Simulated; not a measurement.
# Au2O4H2, a composed functional: a self-consistent calculation at fixed positions

Program: an electronic-structure code (development build), plane waves with its own PAW datasets. The cell is a known structure type with other elements put in, then strained and with its atoms displaced. It was generated, and needn't be a real material.

## Input

Lengths are in Å, energies in eV and positions fractional. Keys for the starting density, mixing and convergence are left out.

```yaml
crystal:
  lattice:
    - [5.167332, 0.019717, -0.019753]
    - [0.017528, 4.568604, -0.051727]
    - [-0.012011, -0.03538, 3.144521]
  atoms:
    - { symbol: Au, position: [0.009005, 0.23508, 0.011498] }
    - { symbol: Au, position: [0.505406, 0.754111, 0.486609] }
    - { symbol: O, position: [0.330209, 0.486082, 0.008213] }
    - { symbol: O, position: [0.824175, 0.51934, 0.496065] }
    - { symbol: O, position: [0.630562, 0.986365, 0.997936] }
    - { symbol: O, position: [0.117327, 0.00622, 0.501967] }
    - { symbol: H, position: [0.506209, 0.20915, 0.001317] }
    - { symbol: H, position: [0.004984, 0.798086, 0.503846] }
kpoints:
  mp_grid: { grid: [4, 4, 6], shift: [0.5, 0.0, 0.0] }
magnetization:
  spin_polarized: false
scf:
  occupations: { method: fermi_dirac, width: 0.0288 }
  lower_state_search: "off"
hamiltonian:
  pseudopotentials: { kind: paw }
  xc: { exchange: r2scan, correlation: pbesol }
basis:
  ecutwfc: 500
```

## Result

- Free energy: -28656.3923 eV per cell, -3582.0490 eV per atom (its zero depends on the PAW datasets)
- Energy extrapolated to zero smearing: -28656.3881 eV per cell
- Valence electrons: 64
- k-points at the start of the run: 48
- Spin: not polarised

Electrons near each atom are the smooth valence density's integral over a sphere (radii in Å: Au 1.40, O 0.95, H 0.66). The spheres may overlap, only waves up to 11 Å⁻¹ are summed, and the values aren't ionic charges.

| Atom | Electrons |
|---|---|
| Au 1 | 18.23 |
| Au 2 | 18.23 |
| O 3 | 5.66 |
| O 4 | 5.67 |
| O 5 | 5.80 |
| O 6 | 5.88 |
| H 7 | 0.67 |
| H 8 | 0.77 |

Long-wave Fourier components of the smooth valence density, as its integral over the cell times exp(-iG·r), in electrons:

| h k l | d, Å | Re | Im |
|---|---|---|---|
| 1 0 0 | 5.167 | 0.13 | 0.08 |
| 0 1 0 | 4.568 | 2.13 | 0.46 |
| 1 1 0 | 3.435 | -1.04 | -24.3 |
| 1 -1 0 | 3.409 | 3.71 | 24.5 |
| 0 0 1 | 3.144 | 0.03 | -2.10 |
| 1 0 -1 | 2.695 | 10.5 | -2.60 |
| 1 0 1 | 2.677 | 10.2 | -2.20 |
| 0 1 -1 | 2.617 | 0.55 | -21.8 |
| 2 0 0 | 2.584 | 16.5 | -3.19 |
| 0 1 1 | 2.563 | 0.72 | -20.8 |
| 1 1 -1 | 2.345 | 0.14 | 11.3 |
| 1 -1 1 | 2.325 | 0.73 | 11.3 |
| 1 -1 -1 | 2.298 | -2.14 | 11.5 |
| 1 1 1 | 2.294 | -2.43 | 11.1 |

This state isn't known to be the ground state.
